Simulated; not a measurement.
# Cl24Be12, r2SCAN: a self-consistent calculation at fixed positions

Program: an electronic-structure code (development build), plane waves with its own PAW datasets. The cell is a slab in vacuum. It was generated, and needn't be a real material.

## Input

Lengths are in Å, energies in eV and positions fractional. Keys for the starting density, mixing and convergence are left out.

```yaml
crystal:
  lattice:
    - [9.585247, 0.0, 0.0]
    - [1.498568, -4.83885, 0.0]
    - [0.0, 0.0, 24.074068]
  atoms:
    - { symbol: Cl, position: [0.058308, 0.174018, 0.041308] }
    - { symbol: Cl, position: [0.577597, 0.414994, 0.158078] }
    - { symbol: Cl, position: [0.072079, 0.686664, 0.269619] }
    - { symbol: Cl, position: [0.597735, 0.901187, 0.387634] }
    - { symbol: Cl, position: [0.110859, 0.135085, 0.499564] }
    - { symbol: Cl, position: [0.653239, 0.371935, 0.617075] }
    - { symbol: Cl, position: [0.468624, 0.017519, 0.081284] }
    - { symbol: Cl, position: [0.978334, 0.262655, 0.197429] }
    - { symbol: Cl, position: [0.485829, 0.529084, 0.315188] }
    - { symbol: Cl, position: [0.987739, 0.807892, 0.431979] }
    - { symbol: Cl, position: [0.520886, 0.014266, 0.541851] }
    - { symbol: Cl, position: [0.040188, 0.202802, 0.669408] }
    - { symbol: Cl, position: [0.698557, 0.34079, 0.018095] }
    - { symbol: Cl, position: [0.228116, 0.588845, 0.139371] }
    - { symbol: Cl, position: [0.740339, 0.831783, 0.255263] }
    - { symbol: Cl, position: [0.238263, 0.05543, 0.367645] }
    - { symbol: Cl, position: [0.760489, 0.311051, 0.478884] }
    - { symbol: Cl, position: [0.280577, 0.560577, 0.60211] }
    - { symbol: Cl, position: [0.811556, 0.849956, 0.105919] }
    - { symbol: Cl, position: [0.336216, 0.136632, 0.2063] }
    - { symbol: Cl, position: [0.856406, 0.35362, 0.335518] }
    - { symbol: Cl, position: [0.360184, 0.624813, 0.442925] }
    - { symbol: Cl, position: [0.864864, 0.81267, 0.562442] }
    - { symbol: Cl, position: [0.41449, 0.079305, 0.68261] }
    - { symbol: Be, position: [0.873537, 0.03174, 0.024205] }
    - { symbol: Be, position: [0.382343, 0.297147, 0.148616] }
    - { symbol: Be, position: [0.896386, 0.494366, 0.260729] }
    - { symbol: Be, position: [0.429517, 0.765543, 0.380063] }
    - { symbol: Be, position: [0.932149, 0.003801, 0.500406] }
    - { symbol: Be, position: [0.457127, 0.280465, 0.614827] }
    - { symbol: Be, position: [0.643106, 0.197788, 0.089161] }
    - { symbol: Be, position: [0.144531, 0.417374, 0.210802] }
    - { symbol: Be, position: [0.665028, 0.674002, 0.318703] }
    - { symbol: Be, position: [0.177698, 0.907244, 0.435053] }
    - { symbol: Be, position: [0.68835, 0.123251, 0.557055] }
    - { symbol: Be, position: [0.22879, 0.37094, 0.676375] }
kpoints:
  mp_grid: { grid: [2, 4, 1], shift: [0.5, 0.5, 0.0] }
magnetization:
  spin_polarized: false
scf:
  occupations: { method: fermi_dirac, width: 0.0666 }
  lower_state_search: "off"
hamiltonian:
  pseudopotentials: { kind: paw }
  xc: r2scan
basis:
  ecutwfc: 500
```

## Result

- Free energy: -27176.0282 eV per cell, -754.8897 eV per atom (its zero depends on the PAW datasets)
- Energy extrapolated to zero smearing: -27176.0282 eV per cell
- Valence electrons: 192
- k-points at the start of the run: 4
- Spin: not polarised

Electrons near each atom are the smooth valence density's integral over a sphere (radii in Å: Cl 1.28, Be 1.31). The spheres may overlap, only waves up to 11 Å⁻¹ are summed, and the values aren't ionic charges.

| Atom | Electrons |
|---|---|
| Cl 1 | 6.18 |
| Cl 2 | 6.33 |
| Cl 3 | 6.33 |
| Cl 4 | 6.37 |
| Cl 5 | 6.39 |
| Cl 6 | 6.37 |
| Cl 7 | 6.29 |
| Cl 8 | 6.36 |
| Cl 9 | 6.36 |
| Cl 10 | 6.40 |
| Cl 11 | 6.34 |
| Cl 12 | 6.16 |
| Cl 13 | 6.35 |
| Cl 14 | 6.42 |
| Cl 15 | 6.39 |
| Cl 16 | 6.39 |
| Cl 17 | 6.31 |
| Cl 18 | 6.32 |
| Cl 19 | 6.25 |
| Cl 20 | 6.50 |
| Cl 21 | 6.31 |
| Cl 22 | 6.44 |
| Cl 23 | 6.37 |
| Cl 24 | 6.33 |
| Be 25 | 1.82 |
| Be 26 | 3.49 |
| Be 27 | 2.77 |
| Be 28 | 3.19 |
| Be 29 | 2.95 |
| Be 30 | 2.62 |
| Be 31 | 2.53 |
| Be 32 | 2.67 |
| Be 33 | 2.58 |
| Be 34 | 3.07 |
| Be 35 | 3.01 |
| Be 36 | 1.83 |

Long-wave Fourier components of the smooth valence density, as its integral over the cell times exp(-iG·r), in electrons:

| h k l | d, Å | Re | Im |
|---|---|---|---|
| 0 0 1 | 24.074 | -41.5 | -57.9 |
| 0 0 2 | 12.037 | 11.0 | -36.4 |
| 1 0 0 | 9.156 | -2.83 | 3.84 |
| 1 0 1 | 8.558 | 4.86 | 1.31 |
| 1 0 -1 | 8.558 | -3.59 | 6.88 |
| 0 0 3 | 8.025 | 5.42 | -5.39 |
| 1 0 2 | 7.287 | -0.93 | 16.3 |
| 1 0 -2 | 7.287 | 2.41 | 5.23 |
| 1 0 3 | 6.035 | -10.5 | 6.83 |
| 1 0 -3 | 6.035 | 1.43 | -0.56 |
| 0 0 4 | 6.019 | -9.96 | -2.07 |
| 1 0 4 | 5.029 | 40.3 | 13.7 |
| 1 0 -4 | 5.029 | -0.91 | 4.14 |
| 1 1 0 | 4.922 | 3.19 | -2.49 |

This state isn't known to be the ground state.
